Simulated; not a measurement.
# TlSe, PBE: a self-consistent calculation at fixed positions

Program: an electronic-structure code (development build), plane waves with its own PAW datasets. The system is an isolated atom, molecule or cluster in a periodic box.

## Input

Lengths are in Å, energies in eV and positions fractional. Keys for the starting density, mixing and convergence are left out.

```yaml
crystal:
  lattice:
    - [12.970763, 0.0, 0.0]
    - [0.0, 13.256862, 0.0]
    - [0.0, 0.0, 10.723596]
  atoms:
    - { symbol: Tl, position: [0.615830347, 0.648579562, 0.45163179], spin: 1.0 }
    - { symbol: Se, position: [0.384169653, 0.351420438, 0.54836821], spin: -2.0 }
kpoints:
  mp_grid: { grid: [1, 1, 1], shift: [0.0, 0.0, 0.0] }
magnetization:
  spin_polarized: true
scf:
  occupations: { method: cold, width: 0.0865 }
hamiltonian:
  pseudopotentials: { kind: paw }
  xc: pbe
basis:
  ecutwfc: 420
```

## Result

- Free energy: -16909.5070 eV per cell, -8454.7535 eV per atom (its zero depends on the PAW datasets)
- Energy extrapolated to zero smearing: -16909.5025 eV per cell
- Valence electrons: 29
- k-points at the start of the run: 1
- Spin: collinear
- Total spin moment of the cell: about -1.0 μB

Electrons near each atom are the smooth valence density's integral over a sphere (radii in Å: Tl 1.40, Se 1.40). The spheres may overlap, only waves up to 11 Å⁻¹ are summed, and the values aren't ionic charges. The spin moments are the program's own, from other spheres that don't overlap.

| Atom | Electrons | Spin moment, μB |
|---|---|---|
| Tl 1 | 11.08 | 0.34 |
| Se 2 | 14.58 | -1.42 |

Long-wave Fourier components of the smooth valence density, as its integral over the cell times exp(-iG·r), in electrons:

| h k l | d, Å | Re | Im |
|---|---|---|---|
| 0 1 0 | 13.257 | -16.7 | -3.12 |
| 1 0 0 | 12.971 | -21.0 | -2.57 |
| 0 0 1 | 10.724 | -26.4 | 1.17 |
| 1 1 0 | 9.271 | -2.39 | 3.90 |
| 1 -1 0 | 9.271 | 26.6 | -0.78 |
| 0 1 1 | 8.337 | 21.8 | 2.29 |
| 0 1 -1 | 8.337 | 8.82 | 3.69 |
| 1 0 1 | 8.265 | 24.5 | 1.60 |
| 1 0 -1 | 8.265 | 13.8 | 3.33 |
| 1 1 1 | 7.013 | -5.56 | -3.83 |
| 1 1 -1 | 7.013 | 9.91 | -3.63 |
| 1 -1 1 | 7.013 | -22.7 | 1.87 |
| 1 -1 -1 | 7.013 | -25.9 | -0.37 |
| 0 2 0 | 6.628 | -7.43 | 3.67 |

This state isn't known to be the ground state.
